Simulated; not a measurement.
# MgF2, r2SCAN: a self-consistent calculation at fixed positions

Program: an electronic-structure code (development build), plane waves with its own PAW datasets. The system is an isolated atom, molecule or cluster in a periodic box.

## Input

Lengths are in Å, energies in eV and positions fractional. Keys for the starting density, mixing and convergence are left out.

```yaml
crystal:
  lattice:
    - [13.925273, 0.0, 0.0]
    - [0.0, 13.925273, 0.0]
    - [0.0, 0.0, 13.925273]
  atoms:
    - { symbol: Mg, position: [0.5, 0.5, 0.5] }
    - { symbol: F, position: [0.5, 0.5, 0.645744967] }
    - { symbol: F, position: [0.5, 0.5, 0.354255033] }
kpoints:
  mp_grid: { grid: [1, 1, 1], shift: [0.0, 0.0, 0.0] }
magnetization:
  spin_polarized: false
scf:
  occupations: { method: gaussian, width: 0.1233 }
  lower_state_search: "off"
hamiltonian:
  pseudopotentials: { kind: paw }
  xc: r2scan
basis:
  ecutwfc: 500
```

## Result

- Free energy: -3546.2981 eV per cell, -1182.0994 eV per atom (its zero depends on the PAW datasets)
- Energy extrapolated to zero smearing: -3546.2981 eV per cell
- Valence electrons: 24
- k-points at the start of the run: 1
- Spin: not polarised

Electrons near each atom are the smooth valence density's integral over a sphere (radii in Å: Mg 1.40, F 0.96). The spheres may overlap, only waves up to 11 Å⁻¹ are summed, and the values aren't ionic charges.

| Atom | Electrons |
|---|---|
| Mg 1 | 8.75 |
| F 2 | 6.66 |
| F 3 | 6.66 |

Long-wave Fourier components of the smooth valence density, as its integral over the cell times exp(-iG·r), in electrons:

| h k l | d, Å | Re | Im |
|---|---|---|---|
| 0 0 1 | 13.925 | -17.8 | 0.00 |
| 0 1 0 | 13.925 | -23.7 | 0.00 |
| 1 0 0 | 13.925 | -23.7 | 0.00 |
| 0 1 1 | 9.847 | 17.5 | 0.00 |
| 0 1 -1 | 9.847 | 17.5 | 0.00 |
| 1 0 1 | 9.847 | 17.5 | 0.00 |
| 1 0 -1 | 9.847 | 17.5 | 0.00 |
| 1 1 0 | 9.847 | 23.3 | 0.00 |
| 1 -1 0 | 9.847 | 23.3 | 0.00 |
| 1 1 1 | 8.040 | -17.3 | 0.00 |
| 1 1 -1 | 8.040 | -17.3 | 0.00 |
| 1 -1 1 | 8.040 | -17.3 | 0.00 |
| 1 -1 -1 | 8.040 | -17.3 | 0.00 |
| 0 0 2 | 6.963 | 4.62 | 0.00 |

This state isn't known to be the ground state.
